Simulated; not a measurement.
# Mg2Ge2O6, PBE: a self-consistent calculation at fixed positions

Program: an electronic-structure code (development build), plane waves with its own PAW datasets. The cell matches entry 9003753 of the Crystallography Open Database, at 0.978 times its volume per atom.

## Input

Lengths are in Å, energies in eV and positions fractional. Keys for the starting density, mixing and convergence are left out.

```yaml
crystal:
  lattice:
    - [2.450359, 4.244146, 0.0]
    - [-2.450359, 4.244146, 0.0]
    - [-2.450359, 1.414712, 4.546874]
  atoms:
    - { symbol: Mg, position: [0.359, 0.282, 0.077] }
    - { symbol: Mg, position: [0.641, 0.718, 0.923] }
    - { symbol: Ge, position: [0.15363, 0.69274, 0.46089] }
    - { symbol: Ge, position: [0.84637, 0.30726, 0.53911] }
    - { symbol: O, position: [0.5606, 0.2231, 0.7308] }
    - { symbol: O, position: [0.2163, 0.8298, 0.7308] }
    - { symbol: O, position: [0.9539, 0.4855, 0.7308] }
    - { symbol: O, position: [0.4394, 0.7769, 0.2692] }
    - { symbol: O, position: [0.7837, 0.1702, 0.2692] }
    - { symbol: O, position: [0.0461, 0.5145, 0.2692] }
kpoints:
  mp_grid: { grid: [5, 5, 4], shift: [0.0, 0.5, 0.5] }
magnetization:
  spin_polarized: false
scf:
  occupations: { method: fermi_dirac, width: 0.1307 }
  lower_state_search: "off"
hamiltonian:
  pseudopotentials: { kind: paw }
  xc: pbe
basis:
  ecutwfc: 420
```

## Result

- Free energy: -15848.0673 eV per cell, -1584.8067 eV per atom (its zero depends on the PAW datasets)
- Energy extrapolated to zero smearing: -15848.0673 eV per cell
- Valence electrons: 84
- k-points at the start of the run: 50
- Spin: not polarised

Electrons near each atom are the smooth valence density's integral over a sphere (radii in Å: Mg 1.40, Ge 1.40, O 0.95). The spheres may overlap, only waves up to 11 Å⁻¹ are summed, and the values aren't ionic charges.

| Atom | Electrons |
|---|---|
| Mg 1 | 9.74 |
| Mg 2 | 9.74 |
| Ge 3 | 14.73 |
| Ge 4 | 14.73 |
| O 5 | 5.85 |
| O 6 | 5.85 |
| O 7 | 5.85 |
| O 8 | 5.85 |
| O 9 | 5.85 |
| O 10 | 5.85 |

Long-wave Fourier components of the smooth valence density, as its integral over the cell times exp(-iG·r), in electrons:

| h k l | d, Å | Re | Im |
|---|---|---|---|
| 0 0 1 | 4.547 | -11.3 | 0.00 |
| 0 1 1 | 4.053 | 4.82 | 0.00 |
| 1 0 0 | 4.053 | 4.82 | 0.00 |
| 1 1 0 | 4.053 | 4.82 | 0.00 |
| 1 0 -1 | 3.603 | -13.8 | 0.00 |
| 1 1 1 | 3.603 | -13.8 | 0.00 |
| 0 1 0 | 3.603 | -13.8 | 0.00 |
| 0 1 2 | 2.658 | -23.3 | 0.00 |
| 1 0 1 | 2.658 | -23.3 | 0.00 |
| 1 1 -1 | 2.658 | -23.3 | 0.00 |
| 1 2 1 | 2.450 | 18.8 | 0.00 |
| 1 -1 -1 | 2.450 | 18.8 | 0.00 |
| 2 1 0 | 2.450 | 18.8 | 0.00 |
| 0 1 -1 | 2.295 | 4.22 | 0.00 |

This state isn't known to be the ground state.
